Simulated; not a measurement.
# Be16S15C, PBE: a self-consistent calculation at fixed positions

Program: an electronic-structure code (development build), plane waves with its own PAW datasets. The cell is a crystal's, with a point defect. It was generated, and needn't be a real material.

## Input

Lengths are in Å, energies in eV and positions fractional. Keys for the starting density, mixing and convergence are left out.

```yaml
crystal:
  lattice:
    - [-4.89337793, 4.89337793, 4.89337793]
    - [4.89337793, -4.89337793, 4.89337793]
    - [4.89337793, 4.89337793, -4.89337793]
  atoms:
    - { symbol: Be, position: [0.0, 0.0, 0.0] }
    - { symbol: Be, position: [0.0, 0.25, 0.75] }
    - { symbol: Be, position: [0.0, 0.5, 0.5] }
    - { symbol: Be, position: [0.0, 0.75, 0.25] }
    - { symbol: Be, position: [0.25, 0.0, 0.75] }
    - { symbol: Be, position: [0.25, 0.25, 0.5] }
    - { symbol: Be, position: [0.25, 0.5, 0.25] }
    - { symbol: Be, position: [0.25, 0.75, 0.0] }
    - { symbol: Be, position: [0.5, 0.0, 0.5] }
    - { symbol: Be, position: [0.5, 0.25, 0.25] }
    - { symbol: Be, position: [0.5, 0.5, 0.0] }
    - { symbol: Be, position: [0.5, 0.75, 0.75] }
    - { symbol: Be, position: [0.75, 0.0, 0.25] }
    - { symbol: Be, position: [0.75, 0.25, 0.0] }
    - { symbol: Be, position: [0.75, 0.5, 0.75] }
    - { symbol: Be, position: [0.75, 0.75, 0.5] }
    - { symbol: S, position: [0.25, 0.25, 0.25] }
    - { symbol: S, position: [0.25, 0.5, 0.0] }
    - { symbol: S, position: [0.25, 0.75, 0.75] }
    - { symbol: S, position: [0.25, 0.0, 0.5] }
    - { symbol: S, position: [0.5, 0.25, 0.0] }
    - { symbol: S, position: [0.5, 0.5, 0.75] }
    - { symbol: S, position: [0.5, 0.75, 0.5] }
    - { symbol: S, position: [0.5, 0.0, 0.25] }
    - { symbol: S, position: [0.75, 0.25, 0.75] }
    - { symbol: S, position: [0.75, 0.5, 0.5] }
    - { symbol: S, position: [0.75, 0.75, 0.25] }
    - { symbol: S, position: [0.75, 0.0, 0.0] }
    - { symbol: S, position: [0.0, 0.25, 0.5] }
    - { symbol: S, position: [0.0, 0.5, 0.25] }
    - { symbol: S, position: [0.0, 0.75, 0.0] }
    - { symbol: C, position: [0.0, 0.0, 0.75], spin: 2.0 }
kpoints:
  mp_grid: { grid: [3, 3, 3], shift: [0.0, 0.0, 0.0] }
magnetization:
  spin_polarized: true
scf:
  occupations: { method: fermi_dirac, width: 0.0771 }
hamiltonian:
  pseudopotentials: { kind: paw }
  xc: pbe
basis:
  ecutwfc: 420
```

## Result

- Free energy: -15293.1563 eV per cell, -477.9111 eV per atom (its zero depends on the PAW datasets)
- Energy extrapolated to zero smearing: -15293.0926 eV per cell
- Valence electrons: 126
- k-points at the start of the run: 4
- Spin: collinear
- Total spin moment of the cell: about 2.0 μB

Electrons near each atom are the smooth valence density's integral over a sphere (radii in Å: Be 1.31, S 1.32, C 1.06). The spheres may overlap, only waves up to 11 Å⁻¹ are summed, and the values aren't ionic charges. The spin moments are the program's own, from other spheres that don't overlap.

| Atom | Electrons | Spin moment, μB |
|---|---|---|
| Be 1 | 2.15 | 0.04 |
| Be 2 | 2.15 | 0.04 |
| Be 3 | 2.33 | 0.00 |
| Be 4 | 2.33 | 0.00 |
| Be 5 | 2.15 | 0.04 |
| Be 6 | 2.33 | 0.00 |
| Be 7 | 2.33 | 0.00 |
| Be 8 | 2.33 | 0.00 |
| Be 9 | 2.33 | 0.00 |
| Be 10 | 2.33 | 0.00 |
| Be 11 | 2.33 | 0.00 |
| Be 12 | 2.33 | 0.00 |
| Be 13 | 2.33 | 0.00 |
| Be 14 | 2.33 | 0.00 |
| Be 15 | 2.33 | 0.00 |
| Be 16 | 2.15 | 0.04 |
| S 17 | 5.55 | 0.02 |
| S 18 | 5.55 | 0.02 |
| S 19 | 5.55 | 0.02 |
| S 20 | 5.55 | 0.02 |
| S 21 | 5.55 | 0.02 |
| S 22 | 5.56 | 0.01 |
| S 23 | 5.55 | 0.02 |
| S 24 | 5.56 | 0.01 |
| S 25 | 5.55 | 0.02 |
| S 26 | 5.55 | 0.02 |
| S 27 | 5.55 | 0.02 |
| S 28 | 5.55 | 0.02 |
| S 29 | 5.55 | 0.02 |
| S 30 | 5.56 | 0.01 |
| S 31 | 5.55 | 0.02 |
| C 32 | 3.35 | 0.86 |

Long-wave Fourier components of the smooth valence density, as its integral over the cell times exp(-iG·r), in electrons:

| h k l | d, Å | Re | Im |
|---|---|---|---|
| 0 0 1 | 6.920 | 0.00 | -1.48 |
| 0 1 0 | 6.920 | -1.48 | 0.00 |
| 0 1 -1 | 6.920 | 0.00 | 1.48 |
| 1 0 0 | 6.920 | -1.48 | 0.00 |
| 1 0 -1 | 6.920 | 0.00 | 1.48 |
| 1 -1 0 | 6.920 | -1.48 | 0.00 |
| 1 1 -1 | 4.893 | 0.00 | 1.10 |
| 1 -1 1 | 4.893 | 0.00 | -1.10 |
| 1 -1 -1 | 4.893 | 0.00 | 1.10 |
| 0 1 1 | 3.995 | -0.03 | -0.82 |
| 0 1 -2 | 3.995 | 0.82 | -0.03 |
| 0 2 -1 | 3.995 | -0.03 | 0.82 |
| 1 0 1 | 3.995 | -0.03 | -0.82 |
| 1 0 -2 | 3.995 | 0.82 | -0.03 |

This state isn't known to be the ground state.
